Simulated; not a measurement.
# KV, a composed functional: a self-consistent calculation at fixed positions

Program: an electronic-structure code (development build), plane waves with its own PAW datasets. The cell is a known structure type with other elements put in, at an estimated volume. It was generated, and needn't be a real material.

## Input

Lengths are in Å, energies in eV and positions fractional. Keys for the starting density, mixing and convergence are left out.

```yaml
crystal:
  lattice:
    - [0.0, 2.765179, 2.765179]
    - [2.765179, 0.0, 2.765179]
    - [2.765179, 2.765179, 0.0]
  atoms:
    - { symbol: K, position: [0.0, 0.0, 0.0] }
    - { symbol: V, position: [0.5, 0.5, 0.5] }
kpoints:
  mp_grid: { grid: [6, 6, 6], shift: [0.0, 0.0, 0.0] }
magnetization:
  spin_polarized: false
scf:
  occupations: { method: fermi_dirac }
  lower_state_search: "off"
hamiltonian:
  pseudopotentials: { kind: paw }
  xc: { exchange: r2scan, correlation: pbesol }
basis:
  ecutwfc: 500
```

## Result

- Free energy: -4459.7375 eV per cell, -2229.8687 eV per atom (its zero depends on the PAW datasets)
- Energy extrapolated to zero smearing: -4459.6537 eV per cell
- Valence electrons: 22
- k-points at the start of the run: 16
- Spin: not polarised

Electrons near each atom are the smooth valence density's integral over a sphere (radii in Å: K 1.40, V 1.40). The spheres may overlap, only waves up to 11 Å⁻¹ are summed, and the values aren't ionic charges.

| Atom | Electrons |
|---|---|
| K 1 | 8.18 |
| V 2 | 11.83 |

Long-wave Fourier components of the smooth valence density, as its integral over the cell times exp(-iG·r), in electrons:

| h k l | d, Å | Re | Im |
|---|---|---|---|
| 0 0 1 | 3.193 | -3.43 | 0.00 |
| 0 1 0 | 3.193 | -3.43 | 0.00 |
| 1 0 0 | 3.193 | -3.43 | 0.00 |
| 1 1 1 | 3.193 | -3.43 | 0.00 |
| 0 1 1 | 2.765 | 12.3 | 0.00 |
| 1 0 1 | 2.765 | 12.3 | 0.00 |
| 1 1 0 | 2.765 | 12.3 | 0.00 |
| 0 1 -1 | 1.955 | 8.60 | 0.00 |
| 1 0 -1 | 1.955 | 8.60 | 0.00 |
| 1 1 2 | 1.955 | 8.60 | 0.00 |
| 1 -1 0 | 1.955 | 8.60 | 0.00 |
| 1 2 1 | 1.955 | 8.60 | 0.00 |
| 2 1 1 | 1.955 | 8.60 | 0.00 |
| 0 1 2 | 1.667 | -2.61 | 0.00 |

This state isn't known to be the ground state.
